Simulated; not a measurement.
# Si2Ho, PBE +U: a self-consistent calculation at fixed positions

Program: an electronic-structure code (development build), plane waves with its own PAW datasets. The cell is strained, with displaced atoms. It was generated, and needn't be a real material.

## Input

Lengths are in Å, energies in eV and positions fractional. Keys for the starting density, mixing and convergence are left out.

```yaml
crystal:
  lattice:
    - [1.902866, 3.303473, -0.028516]
    - [-1.99266, 3.355316, -0.064309]
    - [0.038523, -0.057679, 4.035278]
  atoms:
    - { symbol: Si, position: [0.342952, 0.327146, 0.519966], spin: 0.0 }
    - { symbol: Si, position: [0.702781, 0.666763, 0.550242], spin: 0.0 }
    - { symbol: Ho, position: [0.025645, 0.965301, 0.00243], spin: 4.0 }
kpoints:
  mp_grid: { grid: [5, 5, 5], shift: [0.5, 0.5, 0.5] }
magnetization:
  spin_polarized: true
scf:
  occupations: { method: fermi_dirac }
hamiltonian:
  pseudopotentials: { kind: paw }
  xc: pbe
  hubbard:
    projectors: all-electron-ortho-atomic
    sites: [{ species: Ho, l: f, u_eff: 7.13 }]
basis:
  ecutwfc: 420
```

## Result

- Free energy: -12591.2385 eV per cell, -4197.0795 eV per atom (its zero depends on the PAW datasets)
- Energy extrapolated to zero smearing: -12591.2077 eV per cell
- Valence electrons: 29
- k-points at the start of the run: 63
- Spin: collinear
- Total spin moment of the cell: about 4.0 μB

Electrons near each atom are the smooth valence density's integral over a sphere (radii in Å: Si 1.40, Ho 1.40). The spheres may overlap, only waves up to 11 Å⁻¹ are summed, and the values aren't ionic charges. The spin moments are the program's own, from other spheres that don't overlap.

| Atom | Electrons | Spin moment, μB |
|---|---|---|
| Si 1 | 3.92 | -0.01 |
| Si 2 | 3.95 | -0.01 |
| Ho 3 | 18.94 | 4.01 |

Eigenvalues of the Hubbard occupation matrices (spin up; spin down):

- Ho 3 4f: 1.00 1.00 1.00 1.00 1.00 1.00 1.00; 0.01 0.01 0.01 0.01 1.00 1.00 1.00

Long-wave Fourier components of the smooth valence density, as its integral over the cell times exp(-iG·r), in electrons:

| h k l | d, Å | Re | Im |
|---|---|---|---|
| 0 0 1 | 4.034 | 12.0 | 0.66 |
| 0 1 0 | 3.400 | 12.7 | 3.14 |
| 1 1 0 | 3.328 | 12.6 | 1.05 |
| 1 0 0 | 3.323 | 13.0 | -2.13 |
| 0 1 -1 | 2.639 | 12.6 | 2.99 |
| 1 1 -1 | 2.603 | 12.7 | 0.93 |
| 1 0 1 | 2.567 | 12.0 | -2.21 |
| 1 0 -1 | 2.563 | 12.3 | -1.67 |
| 0 1 1 | 2.562 | 12.0 | 2.28 |
| 1 1 1 | 2.532 | 12.4 | 0.21 |
| 0 0 2 | 2.017 | 9.34 | -0.36 |
| 1 2 0 | 1.950 | 8.58 | 2.41 |
| 1 -1 0 | 1.947 | 8.23 | -3.28 |
| 2 1 0 | 1.906 | 8.48 | -0.87 |

This state isn't known to be the ground state. An open f shell has many self-consistent states, and a run often ends in a higher one.
